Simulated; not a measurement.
# F, a composed functional: a self-consistent calculation at fixed positions

Program: an electronic-structure code (development build), plane waves with its own PAW datasets. The system is an isolated atom, molecule or cluster in a periodic box.

## Input

Lengths are in Å, energies in eV and positions fractional. Keys for the starting density, mixing and convergence are left out.

```yaml
crystal:
  lattice:
    - [11.923617, 0.0, 0.0]
    - [0.0, 8.801721, 0.0]
    - [0.0, 0.0, 8.427823]
  atoms:
    - { symbol: F, position: [0.150354, 0.370668, 0.758664] }
kpoints:
  mp_grid: { grid: [1, 1, 1], shift: [0.0, 0.0, 0.0] }
magnetization:
  spin_polarized: false
scf:
  occupations: { method: fermi_dirac }
  lower_state_search: "off"
hamiltonian:
  pseudopotentials: { kind: paw }
  xc: { exchange: { b88: 0.76, slater: 0.24 }, correlation: pbe }
basis:
  ecutwfc: 420
```

## Result

- Free energy: -799.3418 eV per cell, -799.3418 eV per atom (its zero depends on the PAW datasets)
- Energy extrapolated to zero smearing: -799.2066 eV per cell
- Valence electrons: 7
- k-points at the start of the run: 1
- Spin: not polarised

Electrons near each atom are the smooth valence density's integral over a sphere (radii in Å: F 0.96). The spheres may overlap, only waves up to 11 Å⁻¹ are summed, and the values aren't ionic charges.

| Atom | Electrons |
|---|---|
| F 1 | 6.24 |

Long-wave Fourier components of the smooth valence density, as its integral over the cell times exp(-iG·r), in electrons:

| h k l | d, Å | Re | Im |
|---|---|---|---|
| 1 0 0 | 11.924 | 4.02 | -5.56 |
| 0 1 0 | 8.802 | -4.64 | -4.90 |
| 0 0 1 | 8.428 | 0.37 | 6.72 |
| 1 1 0 | 7.081 | -6.57 | 0.87 |
| 1 -1 0 | 7.081 | 1.23 | 6.51 |
| 1 0 1 | 6.882 | 5.55 | 3.57 |
| 1 0 -1 | 6.882 | -5.14 | -4.15 |
| 0 1 1 | 6.087 | 4.47 | -4.72 |
| 0 1 -1 | 6.087 | -4.96 | 4.21 |
| 2 0 0 | 5.962 | -2.03 | -6.15 |
| 1 1 1 | 5.422 | -1.18 | -6.27 |
| 1 1 -1 | 5.422 | 0.49 | 6.36 |
| 1 -1 1 | 5.422 | -6.19 | 1.52 |
| 1 -1 -1 | 5.422 | 6.32 | -0.84 |

This state isn't known to be the ground state.
